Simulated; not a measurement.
# O9C3Ca2Na2, PBE: a self-consistent calculation at fixed positions

Program: an electronic-structure code (development build), plane waves with its own PAW datasets. The cell is disordered. It was generated, and needn't be a real material.

## Input

Lengths are in Å, energies in eV and positions fractional. Keys for the starting density, mixing and convergence are left out.

```yaml
crystal:
  lattice:
    - [5.478253, 0.365829, -1.308901]
    - [-0.775518, 7.096281, -0.244025]
    - [-0.787909, 1.542907, 5.415848]
  atoms:
    - { symbol: O, position: [0.184909, 0.767665, 0.074212] }
    - { symbol: O, position: [0.371584, 0.038764, 0.471218] }
    - { symbol: O, position: [0.049089, 0.206528, 0.645715] }
    - { symbol: O, position: [0.907988, 0.75485, 0.805854] }
    - { symbol: O, position: [0.770111, 0.360735, 0.543705] }
    - { symbol: O, position: [0.46658, 0.799305, 0.461566] }
    - { symbol: C, position: [0.718986, 0.598928, 0.597974] }
    - { symbol: C, position: [0.795651, 0.946685, 0.919078] }
    - { symbol: O, position: [0.609911, 0.161201, 0.677262] }
    - { symbol: O, position: [0.851735, 0.238185, 0.937523] }
    - { symbol: O, position: [0.051735, 0.43227, 0.849349] }
    - { symbol: C, position: [0.746474, 0.083936, 0.456921] }
    - { symbol: Ca, position: [0.291244, 0.437831, 0.398475] }
    - { symbol: Ca, position: [0.678565, 0.515948, 0.06119] }
    - { symbol: Na, position: [0.424706, 0.062953, 0.026061] }
    - { symbol: Na, position: [0.009266, 0.822882, 0.403599] }
kpoints:
  mp_grid: { grid: [4, 3, 4], shift: [0.5, 0.0, 0.0] }
magnetization:
  spin_polarized: false
scf:
  occupations: { method: fermi_dirac, width: 0.012 }
  lower_state_search: "off"
hamiltonian:
  pseudopotentials: { kind: paw }
  xc: pbe
basis:
  ecutwfc: 420
```

## Result

- Free energy: -12430.8040 eV per cell, -776.9253 eV per atom (its zero depends on the PAW datasets)
- Energy extrapolated to zero smearing: -12430.8022 eV per cell
- Valence electrons: 104
- k-points at the start of the run: 24
- Spin: not polarised

Electrons near each atom are the smooth valence density's integral over a sphere (radii in Å: O 0.95, C 1.06, Ca 1.40, Na 1.40). The spheres may overlap, only waves up to 11 Å⁻¹ are summed, and the values aren't ionic charges.

| Atom | Electrons |
|---|---|
| O 1 | 5.37 |
| O 2 | 5.37 |
| O 3 | 5.38 |
| O 4 | 5.40 |
| O 5 | 5.46 |
| O 6 | 5.37 |
| C 7 | 3.29 |
| C 8 | 3.14 |
| O 9 | 5.45 |
| O 10 | 5.36 |
| O 11 | 5.35 |
| C 12 | 3.07 |
| Ca 13 | 8.38 |
| Ca 14 | 8.36 |
| Na 15 | 8.30 |
| Na 16 | 8.35 |

Long-wave Fourier components of the smooth valence density, as the integral over the cell of the density times exp(-iG·r), in electrons:

| h k l | d, Å | Re | Im |
|---|---|---|---|
| 0 1 0 | 6.901 | 2.70 | -3.89 |
| 1 0 0 | 5.304 | 3.54 | 7.48 |
| 0 0 1 | 5.173 | -7.21 | 6.59 |
| 0 1 1 | 4.766 | 9.03 | 1.35 |
| 1 0 -1 | 4.560 | 16.8 | -5.26 |
| 1 1 0 | 4.327 | -1.65 | -0.34 |
| 1 -1 -1 | 4.157 | -0.26 | -2.19 |
| 1 -1 0 | 4.094 | -12.1 | -10.1 |
| 0 1 -1 | 3.709 | -12.8 | 0.58 |
| 1 1 -1 | 3.529 | -5.18 | 4.21 |
| 0 2 0 | 3.450 | -2.30 | 3.45 |
| 0 2 1 | 3.285 | 12.5 | -16.4 |
| 1 0 1 | 3.199 | -9.62 | 12.0 |
| 1 1 1 | 3.143 | 0.43 | -8.97 |

This state isn't known to be the ground state.
